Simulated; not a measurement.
# SnH6K2Ga6, PBE: a self-consistent calculation at fixed positions

Program: an electronic-structure code (development build), plane waves with its own PAW datasets. The cell is a known structure type with other elements put in, then strained and with its atoms displaced. It was generated, and needn't be a real material.

## Input

Lengths are in Å, energies in eV and positions fractional. Keys for the starting density, mixing and convergence are left out.

```yaml
crystal:
  lattice:
    - [3.606287, 2.067266, 4.72165]
    - [-3.681477, 2.001646, 4.808237]
    - [-0.094424, -3.939102, 4.707549]
  atoms:
    - { symbol: Sn, position: [0.015707, 0.022878, 0.98152] }
    - { symbol: H, position: [0.225912, 0.355329, 0.804988] }
    - { symbol: H, position: [0.814842, 0.228346, 0.346108] }
    - { symbol: H, position: [0.361953, 0.794133, 0.238297] }
    - { symbol: H, position: [0.758355, 0.630625, 0.206496] }
    - { symbol: H, position: [0.196079, 0.755311, 0.636076] }
    - { symbol: H, position: [0.633012, 0.190882, 0.784473] }
    - { symbol: K, position: [0.278823, 0.317312, 0.273619] }
    - { symbol: K, position: [0.711176, 0.704747, 0.718137] }
    - { symbol: Ga, position: [0.306059, 0.181712, 0.799975] }
    - { symbol: Ga, position: [0.798479, 0.296029, 0.177563] }
    - { symbol: Ga, position: [0.183412, 0.792126, 0.286706] }
    - { symbol: Ga, position: [0.692992, 0.820455, 0.209615] }
    - { symbol: Ga, position: [0.205347, 0.695623, 0.831526] }
    - { symbol: Ga, position: [0.818758, 0.193722, 0.69731] }
kpoints:
  mp_grid: { grid: [3, 3, 4], shift: [0.0, 0.5, 0.5] }
magnetization:
  spin_polarized: false
scf:
  occupations: { method: fermi_dirac }
  lower_state_search: "off"
hamiltonian:
  pseudopotentials: { kind: paw }
  xc: pbe
basis:
  ecutwfc: 420
```

## Result

- Free energy: -31855.9675 eV per cell, -2123.7312 eV per atom (its zero depends on the PAW datasets)
- Energy extrapolated to zero smearing: -31855.9063 eV per cell
- Valence electrons: 116
- k-points at the start of the run: 18
- Spin: not polarised

Electrons near each atom are the smooth valence density's integral over a sphere (radii in Å: Sn 1.40, H 0.66, K 1.40, Ga 1.40). The spheres may overlap, only waves up to 11 Å⁻¹ are summed, and the values aren't ionic charges.

| Atom | Electrons |
|---|---|
| Sn 1 | 13.42 |
| H 2 | 1.20 |
| H 3 | 1.43 |
| H 4 | 1.20 |
| H 5 | 1.02 |
| H 6 | 1.05 |
| H 7 | 1.10 |
| K 8 | 7.97 |
| K 9 | 7.95 |
| Ga 10 | 13.06 |
| Ga 11 | 12.92 |
| Ga 12 | 12.91 |
| Ga 13 | 12.63 |
| Ga 14 | 12.74 |
| Ga 15 | 12.88 |

Long-wave Fourier components of the smooth valence density, as its integral over the cell times exp(-iG·r), in electrons:

| h k l | d, Å | Re | Im |
|---|---|---|---|
| 0 1 0 | 5.723 | 15.6 | -1.30 |
| 1 0 0 | 5.717 | 16.4 | -1.47 |
| 0 0 1 | 5.470 | 19.4 | 0.36 |
| 1 1 1 | 4.744 | 5.46 | -1.79 |
| 0 1 1 | 4.731 | 18.5 | 0.98 |
| 1 1 0 | 4.618 | 18.0 | -1.05 |
| 1 0 1 | 4.593 | 16.8 | -2.68 |
| 1 -1 0 | 3.643 | -1.56 | 3.44 |
| 1 0 -1 | 3.522 | -0.17 | -3.58 |
| 0 1 -1 | 3.466 | -2.41 | -3.16 |
| 1 2 1 | 3.123 | -5.85 | -0.04 |
| 2 1 1 | 3.081 | -3.02 | -3.23 |
| 1 -1 -1 | 3.070 | 4.47 | -2.73 |
| 1 1 2 | 3.031 | -3.35 | -2.47 |

This state isn't known to be the ground state.
